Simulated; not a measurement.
# O2Pa2, PBE: a self-consistent calculation at fixed positions

Program: an electronic-structure code (development build), plane waves with its own PAW datasets. The cell is disordered. It was generated, and needn't be a real material.

## Input

Lengths are in Å, energies in eV and positions fractional. Keys for the starting density, mixing and convergence are left out.

```yaml
crystal:
  lattice:
    - [4.611218, 0.020225, -0.500782]
    - [0.306829, 3.22108, -0.349312]
    - [0.066146, -0.456722, 4.21168]
  atoms:
    - { symbol: O, position: [0.229213, 0.286207, 0.912655] }
    - { symbol: O, position: [0.00428, 0.951116, 0.817974] }
    - { symbol: Pa, position: [0.64884, 0.494595, 0.767702] }
    - { symbol: Pa, position: [0.213584, 0.943354, 0.335432] }
kpoints:
  mp_grid: { grid: [4, 6, 4], shift: [0.5, 0.0, 0.0] }
magnetization:
  spin_polarized: false
scf:
  occupations: { method: fermi_dirac }
  lower_state_search: "off"
hamiltonian:
  pseudopotentials: { kind: paw }
  xc: pbe
basis:
  ecutwfc: 420
```

## Result

- Free energy: -28428.4594 eV per cell, -7107.1149 eV per atom (its zero depends on the PAW datasets)
- Energy extrapolated to zero smearing: -28428.3530 eV per cell
- Valence electrons: 38
- k-points at the start of the run: 48
- Spin: not polarised

Electrons near each atom are the smooth valence density's integral over a sphere (radii in Å: O 0.95, Pa 1.40). The spheres may overlap, only waves up to 11 Å⁻¹ are summed, and the values aren't ionic charges.

| Atom | Electrons |
|---|---|
| O 1 | 5.83 |
| O 2 | 5.88 |
| Pa 3 | 10.05 |
| Pa 4 | 10.06 |

Long-wave Fourier components of the smooth valence density, as the integral over the cell of the density times exp(-iG·r), in electrons:

| h k l | d, Å | Re | Im |
|---|---|---|---|
| 1 0 0 | 4.599 | 2.78 | -6.66 |
| 0 0 1 | 4.130 | 3.30 | 8.13 |
| 1 0 -1 | 3.188 | 7.58 | -1.11 |
| 0 1 0 | 3.167 | 2.87 | -1.38 |
| 1 0 1 | 2.970 | -3.71 | -0.36 |
| 0 1 -1 | 2.804 | -3.96 | 0.59 |
| 1 1 0 | 2.729 | 4.43 | -4.62 |
| 1 1 -1 | 2.546 | -1.34 | 0.08 |
| 1 -1 0 | 2.502 | 8.67 | -5.73 |
| 2 0 0 | 2.299 | -2.92 | -4.68 |
| 0 1 1 | 2.297 | 0.76 | -4.91 |
| 1 -1 1 | 2.267 | 4.82 | 7.99 |
| 1 1 1 | 2.078 | -2.74 | 2.75 |
| 2 0 -1 | 2.073 | -2.14 | -2.78 |

This state isn't known to be the ground state.
